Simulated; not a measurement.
# O4Se4TiGd4, PBE: a self-consistent calculation at fixed positions

Program: an electronic-structure code (development build), plane waves with its own PAW datasets. The cell is strained, with displaced atoms. It was generated, and needn't be a real material.

## Input

Lengths are in Å, energies in eV and positions fractional. Keys for the starting density, mixing and convergence are left out.

```yaml
crystal:
  lattice:
    - [-0.072695, 3.67657, -0.043681]
    - [7.912384, -1.990864, 0.002751]
    - [-3.429178, 2.003909, -8.17655]
  atoms:
    - { symbol: O, position: [0.336049, 0.034166, 0.407921] }
    - { symbol: O, position: [0.673012, 0.960664, 0.590935] }
    - { symbol: Se, position: [0.635527, 0.227269, 0.977513] }
    - { symbol: Se, position: [0.359424, 0.773199, 0.019054] }
    - { symbol: Se, position: [0.106162, 0.592743, 0.366229] }
    - { symbol: Se, position: [0.882911, 0.405276, 0.635427] }
    - { symbol: Ti, position: [0.982069, 0.00141, 0.996386] }
    - { symbol: Gd, position: [0.482751, 0.284099, 0.330795] }
    - { symbol: Gd, position: [0.529545, 0.720831, 0.672884] }
    - { symbol: O, position: [0.950725, 0.113878, 0.225326] }
    - { symbol: O, position: [0.041561, 0.883841, 0.78637] }
    - { symbol: Gd, position: [0.788235, 0.87367, 0.320124] }
    - { symbol: Gd, position: [0.224236, 0.129681, 0.680118] }
kpoints:
  mp_grid: { grid: [5, 3, 3], shift: [0.5, 0.0, 0.5] }
magnetization:
  spin_polarized: false
scf:
  occupations: { method: fermi_dirac }
  lower_state_search: "off"
hamiltonian:
  pseudopotentials: { kind: paw }
  xc: pbe
basis:
  ecutwfc: 420
```

## Result

- Free energy: -63968.1431 eV per cell, -4920.6264 eV per atom (its zero depends on the PAW datasets)
- Energy extrapolated to zero smearing: -63966.6303 eV per cell
- Valence electrons: 172
- k-points at the start of the run: 23
- Spin: not polarised

Electrons near each atom are the smooth valence density's integral over a sphere (radii in Å: O 0.95, Se 1.40, Ti 1.40, Gd 1.40). The spheres may overlap, only waves up to 11 Å⁻¹ are summed, and the values aren't ionic charges.

| Atom | Electrons |
|---|---|
| O 1 | 5.74 |
| O 2 | 5.73 |
| Se 3 | 15.12 |
| Se 4 | 15.12 |
| Se 5 | 15.09 |
| Se 6 | 15.10 |
| Ti 7 | 11.95 |
| Gd 8 | 15.96 |
| Gd 9 | 15.98 |
| O 10 | 5.78 |
| O 11 | 5.85 |
| Gd 12 | 16.05 |
| Gd 13 | 16.01 |

Long-wave Fourier components of the smooth valence density, as its integral over the cell times exp(-iG·r), in electrons:

| h k l | d, Å | Re | Im |
|---|---|---|---|
| 0 0 1 | 8.161 | -16.2 | 0.73 |
| 0 1 0 | 7.277 | 26.0 | -0.15 |
| 0 1 -1 | 6.891 | 16.4 | 0.20 |
| 0 1 1 | 4.626 | 15.7 | 0.64 |
| 0 1 -2 | 4.333 | 4.38 | -0.64 |
| 0 0 2 | 4.081 | -5.54 | 2.07 |
| 0 2 -1 | 3.926 | -20.4 | 0.97 |
| 0 2 0 | 3.639 | -18.8 | 1.04 |
| 1 -1 1 | 3.591 | -7.01 | 1.75 |
| 1 0 0 | 3.510 | -3.28 | 2.40 |
| 0 2 -2 | 3.445 | 1.34 | -0.73 |
| 1 -1 0 | 3.418 | -5.74 | -0.55 |
| 1 0 1 | 3.410 | -2.68 | -1.29 |
| 1 -1 2 | 3.170 | -9.97 | 0.49 |

This state isn't known to be the ground state.
